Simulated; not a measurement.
# Sr6Ga2N6, PBE: a self-consistent calculation at fixed positions

Program: an electronic-structure code (development build), plane waves with its own PAW datasets. The cell is a slab in vacuum. It was generated, and needn't be a real material.

## Input

Lengths are in Å, energies in eV and positions fractional. Keys for the starting density, mixing and convergence are left out.

```yaml
crystal:
  lattice:
    - [5.419698, 0.0, 0.0]
    - [0.095227, -7.528736, 0.0]
    - [0.0, 0.0, 19.91305003]
  atoms:
    - { symbol: Sr, position: [0.766894, 0.130699, 0.48810153] }
    - { symbol: Sr, position: [0.271563, 0.79406, 0.50993424] }
    - { symbol: Sr, position: [0.768423, 0.594794, 0.42095235] }
    - { symbol: Sr, position: [0.290766, 0.176428, 0.63489804] }
    - { symbol: Sr, position: [0.781807, 0.524348, 0.60384317] }
    - { symbol: Sr, position: [0.254728, 0.230288, 0.3748539] }
    - { symbol: Ga, position: [0.78292, 0.927327, 0.61177343] }
    - { symbol: Ga, position: [0.287489, 0.413075, 0.50749095] }
    - { symbol: "N", position: [0.767894, 0.788918, 0.52693246] }
    - { symbol: "N", position: [0.278179, 0.549219, 0.42406455] }
    - { symbol: "N", position: [0.786186, 0.151214, 0.62249926] }
    - { symbol: "N", position: [0.289136, 0.514289, 0.59325715] }
    - { symbol: "N", position: [0.757476, 0.263892, 0.36510196] }
    - { symbol: "N", position: [0.243367, 0.154863, 0.4932931] }
kpoints:
  mp_grid: { grid: [4, 3, 1], shift: [0.0, 0.5, 0.0] }
magnetization:
  spin_polarized: false
scf:
  occupations: { method: fermi_dirac }
hamiltonian:
  pseudopotentials: { kind: paw }
  xc: pbe
basis:
  ecutwfc: 420
```

## Result

- Free energy: -31138.2370 eV per cell, -2224.1598 eV per atom (its zero depends on the PAW datasets)
- Energy extrapolated to zero smearing: -31138.1160 eV per cell
- Valence electrons: 116
- k-points at the start of the run: 7
- Spin: not polarised

Electrons near each atom are the smooth valence density's integral over a sphere (radii in Å: Sr 1.40, Ga 1.40, N 1.02). The spheres may overlap, only waves up to 11 Å⁻¹ are summed, and the values aren't ionic charges.

| Atom | Electrons |
|---|---|
| Sr 1 | 8.15 |
| Sr 2 | 8.15 |
| Sr 3 | 8.06 |
| Sr 4 | 8.05 |
| Sr 5 | 8.08 |
| Sr 6 | 8.13 |
| Ga 7 | 12.86 |
| Ga 8 | 12.84 |
| N 9 | 4.72 |
| N 10 | 4.69 |
| N 11 | 4.84 |
| N 12 | 4.71 |
| N 13 | 4.45 |
| N 14 | 4.73 |

Long-wave Fourier components of the smooth valence density, as the integral over the cell of the density times exp(-iG·r), in electrons:

| h k l | d, Å | Re | Im |
|---|---|---|---|
| 0 0 1 | 19.913 | -97.2 | 11.2 |
| 0 0 2 | 9.957 | 52.8 | -16.1 |
| 0 1 0 | 7.529 | -5.21 | -15.3 |
| 0 1 1 | 7.042 | 1.50 | 18.1 |
| 0 1 -1 | 7.042 | 10.6 | 1.33 |
| 0 0 3 | 6.638 | -8.31 | 12.5 |
| 0 1 2 | 6.005 | -0.57 | -9.85 |
| 0 1 -2 | 6.005 | -14.0 | 14.1 |
| 1 0 0 | 5.419 | -0.28 | 0.31 |
| 1 0 1 | 5.229 | -5.93 | 2.88 |
| 1 0 -1 | 5.229 | 7.23 | 1.05 |
| 0 1 3 | 4.979 | 0.60 | -1.10 |
| 0 1 -3 | 4.979 | 12.1 | -19.6 |
| 0 0 4 | 4.978 | -14.7 | -3.17 |

This state isn't known to be the ground state.
